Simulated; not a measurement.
# Bi2Pt2, a composed functional: a self-consistent calculation at fixed positions

Program: an electronic-structure code (development build), plane waves with its own PAW datasets. The cell is a crystal's, with a point defect. It was generated, and needn't be a real material.

## Input

Lengths are in Å, energies in eV and positions fractional. Keys for the starting density, mixing and convergence are left out.

```yaml
crystal:
  lattice:
    - [4.552339, 0.028601, -0.05221]
    - [-2.2514, 3.664276, 0.002708]
    - [-0.066427, -0.034373, 5.522694]
  atoms:
    - { symbol: Bi, position: [0.063167, 0.073654, 0.991131] }
    - { symbol: Pt, position: [0.013358, 0.914243, 0.52599] }
    - { symbol: Bi, position: [0.315841, 0.667929, 0.214372] }
    - { symbol: Pt, position: [0.612331, 0.223328, 0.720207] }
kpoints:
  mp_grid: { grid: [5, 5, 3], shift: [0.5, 0.0, 0.0] }
magnetization:
  spin_polarized: false
scf:
  occupations: { method: cold, width: 0.1827 }
  lower_state_search: "off"
hamiltonian:
  pseudopotentials: { kind: paw }
  xc: { exchange: r2scan, correlation: pbe }
basis:
  ecutwfc: 500
```

## Result

- Free energy: -49884.9931 eV per cell, -12471.2483 eV per atom (its zero depends on the PAW datasets)
- Energy extrapolated to zero smearing: -49884.9937 eV per cell
- Valence electrons: 66
- k-points at the start of the run: 38
- Spin: not polarised

Electrons near each atom are the smooth valence density's integral over a sphere (radii in Å: Bi 1.40, Pt 1.40). The spheres may overlap, only waves up to 11 Å⁻¹ are summed, and the values aren't ionic charges.

| Atom | Electrons |
|---|---|
| Bi 1 | 13.17 |
| Pt 2 | 17.06 |
| Bi 3 | 13.01 |
| Pt 4 | 16.99 |

Long-wave Fourier components of the smooth valence density, as its integral over the cell times exp(-iG·r), in electrons:

| h k l | d, Å | Re | Im |
|---|---|---|---|
| 0 0 1 | 5.521 | -3.41 | 6.62 |
| 1 0 0 | 3.893 | 8.21 | -5.43 |
| 1 -1 0 | 3.848 | 4.52 | -7.61 |
| 0 1 0 | 3.678 | 16.9 | -2.03 |
| 1 0 -1 | 3.222 | 11.9 | -2.28 |
| 1 -1 -1 | 3.177 | -15.2 | 11.8 |
| 1 0 1 | 3.142 | -17.0 | -8.31 |
| 1 -1 1 | 3.138 | 14.3 | 8.08 |
| 0 1 -1 | 3.079 | -20.4 | -13.3 |
| 0 1 1 | 3.044 | 13.3 | 1.95 |
| 0 0 2 | 2.761 | 0.86 | -9.20 |
| 1 0 -2 | 2.281 | 20.5 | -4.15 |
| 2 -1 0 | 2.276 | 24.4 | -5.75 |
| 1 -1 -2 | 2.257 | 21.1 | -5.29 |

This state isn't known to be the ground state.
